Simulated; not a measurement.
# Mo4Se4Te4B, PBE: a self-consistent calculation at fixed positions

Program: an electronic-structure code (development build), plane waves with its own PAW datasets. The cell is a known structure type with other elements put in, then strained and with its atoms displaced. It was generated, and needn't be a real material.

## Input

Lengths are in Å, energies in eV and positions fractional. Keys for the starting density, mixing and convergence are left out.

```yaml
crystal:
  lattice:
    - [0.012846, 5.14314, 5.121675]
    - [5.135986, 0.00267, 5.13185]
    - [5.280071, 5.2974, -0.141415]
  atoms:
    - { symbol: Mo, position: [0.384718, 0.403634, 0.416108] }
    - { symbol: Mo, position: [0.790063, 0.422876, 0.402183] }
    - { symbol: Mo, position: [0.319516, 0.437968, 0.815674] }
    - { symbol: Mo, position: [0.380769, 0.833608, 0.398365] }
    - { symbol: Se, position: [0.638509, 0.612752, 0.655416] }
    - { symbol: Se, position: [0.095363, 0.636072, 0.637059] }
    - { symbol: Se, position: [0.647299, 0.646128, 0.096731] }
    - { symbol: Se, position: [0.647292, 0.077312, 0.650717] }
    - { symbol: Te, position: [0.136286, 0.133212, 0.12071] }
    - { symbol: Te, position: [0.596366, 0.163493, 0.119435] }
    - { symbol: Te, position: [0.118156, 0.127181, 0.595846] }
    - { symbol: Te, position: [0.110144, 0.564075, 0.1823] }
    - { symbol: B, position: [0.000943, 0.981013, 0.010202] }
kpoints:
  mp_grid: { grid: [3, 3, 3], shift: [0.5, 0.5, 0.0] }
magnetization:
  spin_polarized: false
scf:
  occupations: { method: fermi_dirac }
  lower_state_search: "off"
hamiltonian:
  pseudopotentials: { kind: paw }
  xc: pbe
basis:
  ecutwfc: 420
```

## Result

- Free energy: -69775.9137 eV per cell, -5367.3780 eV per atom (its zero depends on the PAW datasets)
- Energy extrapolated to zero smearing: -69775.8045 eV per cell
- Valence electrons: 187
- k-points at the start of the run: 14
- Spin: not polarised

Electrons near each atom are the smooth valence density's integral over a sphere (radii in Å: Mo 1.40, Se 1.40, Te 1.40, B 1.15). The spheres may overlap, only waves up to 11 Å⁻¹ are summed, and the values aren't ionic charges.

| Atom | Electrons |
|---|---|
| Mo 1 | 12.72 |
| Mo 2 | 12.94 |
| Mo 3 | 13.02 |
| Mo 4 | 12.76 |
| Se 5 | 15.10 |
| Se 6 | 15.69 |
| Se 7 | 15.10 |
| Se 8 | 14.93 |
| Te 9 | 14.24 |
| Te 10 | 14.14 |
| Te 11 | 14.24 |
| Te 12 | 14.34 |
| B 13 | 2.40 |

Long-wave Fourier components of the smooth valence density, as its integral over the cell times exp(-iG·r), in electrons:

| h k l | d, Å | Re | Im |
|---|---|---|---|
| 0 0 1 | 6.181 | -22.1 | -6.57 |
| 1 1 1 | 5.961 | -26.4 | 10.6 |
| 0 1 0 | 5.957 | -25.9 | -7.66 |
| 1 0 0 | 5.942 | -13.6 | -9.91 |
| 1 0 1 | 5.216 | -0.31 | 3.54 |
| 0 1 1 | 5.199 | 1.60 | -1.90 |
| 1 1 0 | 5.195 | -3.46 | -0.66 |
| 1 1 2 | 3.738 | 7.75 | -6.12 |
| 0 1 -1 | 3.734 | 9.02 | -4.94 |
| 1 0 -1 | 3.721 | 3.61 | 3.08 |
| 1 2 1 | 3.630 | 5.05 | -9.25 |
| 2 1 1 | 3.629 | 2.59 | 7.20 |
| 1 -1 0 | 3.629 | 5.29 | 2.09 |
| 1 0 2 | 3.202 | 12.1 | -9.30 |

This state isn't known to be the ground state.
